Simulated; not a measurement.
# H2Sc, r2SCAN: a self-consistent calculation at fixed positions

Program: an electronic-structure code (development build), plane waves with its own PAW datasets. The cell is a crystal's, with a point defect. It was generated, and needn't be a real material.

## Input

Lengths are in Å, energies in eV and positions fractional. Keys for the starting density, mixing and convergence are left out.

```yaml
crystal:
  lattice:
    - [0.032304, 2.433496, 2.450572]
    - [2.479861, -0.018238, 2.501114]
    - [2.459971, 2.464149, 0.001652]
  atoms:
    - { symbol: H, position: [0.022092, 0.011189, 0.001166] }
    - { symbol: Sc, position: [0.256666, 0.227264, 0.268447] }
    - { symbol: H, position: [0.781078, 0.748599, 0.731436] }
kpoints:
  mp_grid: { grid: [6, 6, 6], shift: [0.0, 0.5, 0.5] }
magnetization:
  spin_polarized: false
scf:
  occupations: { method: methfessel_paxton, width: 0.0227 }
  lower_state_search: "off"
hamiltonian:
  pseudopotentials: { kind: paw }
  xc: r2scan
basis:
  ecutwfc: 500
```

## Result

- Free energy: -2173.5565 eV per cell, -724.5188 eV per atom (its zero depends on the PAW datasets)
- Energy extrapolated to zero smearing: -2173.5565 eV per cell
- Valence electrons: 13
- k-points at the start of the run: 108
- Spin: not polarised

Electrons near each atom are the smooth valence density's integral over a sphere (radii in Å: H 0.66, Sc 1.40). The spheres may overlap, only waves up to 11 Å⁻¹ are summed, and the values aren't ionic charges.

| Atom | Electrons |
|---|---|
| H 1 | 0.69 |
| Sc 2 | 9.43 |
| H 3 | 0.59 |

Long-wave Fourier components of the smooth valence density, as its integral over the cell times exp(-iG·r), in electrons:

| h k l | d, Å | Re | Im |
|---|---|---|---|
| 0 1 0 | 2.877 | 1.55 | -5.39 |
| 1 1 1 | 2.849 | 0.69 | 5.17 |
| 0 0 1 | 2.846 | -0.11 | -5.27 |
| 1 0 0 | 2.800 | 0.54 | -5.35 |
| 1 1 0 | 2.474 | -5.13 | -0.55 |
| 1 0 1 | 2.458 | -5.05 | 0.77 |
| 0 1 1 | 2.453 | -5.10 | -0.27 |
| 0 1 -1 | 1.761 | 3.99 | 0.80 |
| 1 2 1 | 1.761 | 4.06 | 0.29 |
| 1 1 2 | 1.741 | 3.97 | -0.50 |
| 1 -1 0 | 1.732 | 3.92 | -0.69 |
| 2 1 1 | 1.726 | 3.90 | -0.40 |
| 1 0 -1 | 1.724 | 3.91 | 0.09 |
| 1 2 0 | 1.506 | -0.37 | 2.06 |

This state isn't known to be the ground state.
